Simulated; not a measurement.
# O4PrClBi2, PBE: a self-consistent calculation at fixed positions

Program: an electronic-structure code (development build), plane waves with its own PAW datasets. The cell is a slab in vacuum. It was generated, and needn't be a real material.

## Input

Lengths are in Å, energies in eV and positions fractional. Keys for the starting density, mixing and convergence are left out.

```yaml
crystal:
  lattice:
    - [3.846814, 0.0, 0.0]
    - [-0.059813, -8.878799, 0.0]
    - [0.0, 0.0, 19.4386436]
  atoms:
    - { symbol: O, position: [0.486233, 0.854257, 0.5516628] }
    - { symbol: O, position: [0.89741, 0.829607, 0.43727331] }
    - { symbol: O, position: [0.463891, 0.123391, 0.55194255] }
    - { symbol: O, position: [0.999676, 0.167019, 0.45142098] }
    - { symbol: Pr, position: [0.026808, 0.996164, 0.54341017] }
    - { symbol: Cl, position: [0.959835, 0.526099, 0.56272669] }
    - { symbol: Bi, position: [0.401887, 0.688541, 0.45840748] }
    - { symbol: Bi, position: [0.536195, 0.300939, 0.44622748] }
kpoints:
  mp_grid: { grid: [5, 2, 1], shift: [0.0, 0.0, 0.0] }
magnetization:
  spin_polarized: true
scf:
  occupations: { method: cold, width: 0.2444 }
hamiltonian:
  pseudopotentials: { kind: paw }
  xc: pbe
efield:
  axis: 3
  dipole_correction: true
basis:
  ecutwfc: 420
```

## Result

- Free energy: -35077.9727 eV per cell, -4384.7466 eV per atom (its zero depends on the PAW datasets)
- Energy extrapolated to zero smearing: -35077.9481 eV per cell
- Valence electrons: 74
- k-points at the start of the run: 6
- Spin: collinear
- Total spin moment of the cell: about 1.7 μB

Electrons near each atom are the smooth valence density's integral over a sphere (radii in Å: O 0.95, Pr 1.40, Cl 1.28, Bi 1.40). The spheres may overlap, only waves up to 11 Å⁻¹ are summed, and the values aren't ionic charges. The spin moments are the program's own, from other spheres that don't overlap.

| Atom | Electrons | Spin moment, μB |
|---|---|---|
| O 1 | 5.59 | -0.06 |
| O 2 | 5.51 | 0.00 |
| O 3 | 5.63 | -0.07 |
| O 4 | 5.58 | 0.01 |
| Pr 5 | 10.65 | 1.30 |
| Cl 6 | 6.09 | 0.03 |
| Bi 7 | 12.58 | 0.00 |
| Bi 8 | 12.62 | 0.04 |

Long-wave Fourier components of the smooth valence density, as the integral over the cell of the density times exp(-iG·r), in electrons:

| h k l | d, Å | Re | Im |
|---|---|---|---|
| 0 0 1 | 19.439 | -69.2 | -2.81 |
| 0 0 2 | 9.719 | 55.8 | 5.12 |
| 0 1 0 | 8.879 | 9.14 | 1.68 |
| 0 1 1 | 8.076 | -9.98 | 1.90 |
| 0 1 -1 | 8.076 | -7.63 | -5.23 |
| 0 1 2 | 6.555 | 9.84 | -5.14 |
| 0 1 -2 | 6.555 | 5.74 | 8.35 |
| 0 0 3 | 6.479 | -37.1 | -6.59 |
| 0 1 3 | 5.234 | -8.56 | 7.72 |
| 0 1 -3 | 5.234 | -3.63 | -10.7 |
| 0 0 4 | 4.860 | 16.9 | 7.16 |
| 0 2 0 | 4.439 | -9.76 | -2.59 |
| 0 2 1 | 4.328 | 10.4 | 12.8 |
| 0 2 -1 | 4.328 | 8.06 | -7.50 |

This state isn't known to be the ground state. An open f shell has many self-consistent states, and a run often ends in a higher one.
